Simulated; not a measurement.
# Re2O4, PBE +U with spin-orbit coupling: a self-consistent calculation at fixed positions

Program: an electronic-structure code (development build), plane waves with its own PAW datasets. The cell is a known structure type with other elements put in, at an estimated volume. It was generated, and needn't be a real material.

## Input

Lengths are in Å, energies in eV and positions fractional. Keys for the starting density, mixing and convergence are left out.

```yaml
crystal:
  lattice:
    - [4.59972074, 0.0, 0.0]
    - [0.0, 4.59972074, 0.0]
    - [0.0, 0.0, 3.02363414]
  atoms:
    - { symbol: Re, position: [0.0, 0.0, 0.0] }
    - { symbol: Re, position: [0.5, 0.5, 0.5] }
    - { symbol: O, position: [0.304, 0.304, 0.0] }
    - { symbol: O, position: [0.696, 0.696, 0.0] }
    - { symbol: O, position: [0.804, 0.196, 0.5] }
    - { symbol: O, position: [0.196, 0.804, 0.5] }
kpoints:
  mp_grid: { grid: [4, 4, 6], shift: [0.0, 0.0, 0.0] }
magnetization:
  noncollinear: true
  spin_orbit: true
scf:
  occupations: { method: fermi_dirac, width: 0.0266 }
hamiltonian:
  pseudopotentials: { kind: paw_fr }
  xc: pbe
  hubbard:
    projectors: all-electron-ortho-atomic
    sites: [{ species: Re, l: d, u_eff: 1.5 }]
basis:
  ecutwfc: 420
```

## Result

- Free energy: -24053.4850 eV per cell, -4008.9142 eV per atom (its zero depends on the PAW datasets)
- Energy extrapolated to zero smearing: -24053.4753 eV per cell
- Valence electrons: 54
- k-points at the start of the run: 24
- Spin: spinor wavefunctions, with every site's spin moment under 0.01 μB

Electrons near each atom are the smooth valence density's integral over a sphere (radii in Å: Re 1.40, O 0.95). The spheres may overlap, only waves up to 11 Å⁻¹ are summed, and the values aren't ionic charges.

| Atom | Electrons |
|---|---|
| Re 1 | 14.40 |
| Re 2 | 14.40 |
| O 3 | 5.85 |
| O 4 | 5.85 |
| O 5 | 5.85 |
| O 6 | 5.85 |

Eigenvalues of the Hubbard occupation matrices (spin and orbital together):

- Re 1 5d: 0.35 0.35 0.36 0.36 0.39 0.39 0.73 0.73 0.76 0.76
- Re 2 5d: 0.35 0.35 0.36 0.36 0.39 0.39 0.73 0.73 0.76 0.76

Long-wave Fourier components of the smooth valence density, as its integral over the cell times exp(-iG·r), in electrons:

| h k l | d, Å | Re | Im |
|---|---|---|---|
| 1 1 0 | 3.252 | 19.5 | 0.00 |
| 1 -1 0 | 3.252 | 19.5 | 0.00 |
| 0 1 1 | 2.527 | 8.17 | 0.00 |
| 0 1 -1 | 2.527 | 8.17 | 0.00 |
| 1 0 1 | 2.527 | 8.17 | 0.00 |
| 1 0 -1 | 2.527 | 8.17 | 0.00 |
| 0 2 0 | 2.300 | 0.58 | 0.00 |
| 2 0 0 | 2.300 | 0.58 | 0.00 |
| 1 1 1 | 2.215 | -12.2 | 0.00 |
| 1 1 -1 | 2.215 | -12.2 | 0.00 |
| 1 -1 1 | 2.215 | 12.2 | 0.00 |
| 1 -1 -1 | 2.215 | 12.2 | 0.00 |
| 1 2 0 | 2.057 | 7.45 | 0.00 |
| 1 -2 0 | 2.057 | -7.45 | 0.00 |

A later search on this cell and these settings reached a state 99 meV per atom lower, so the state above isn't the ground state.
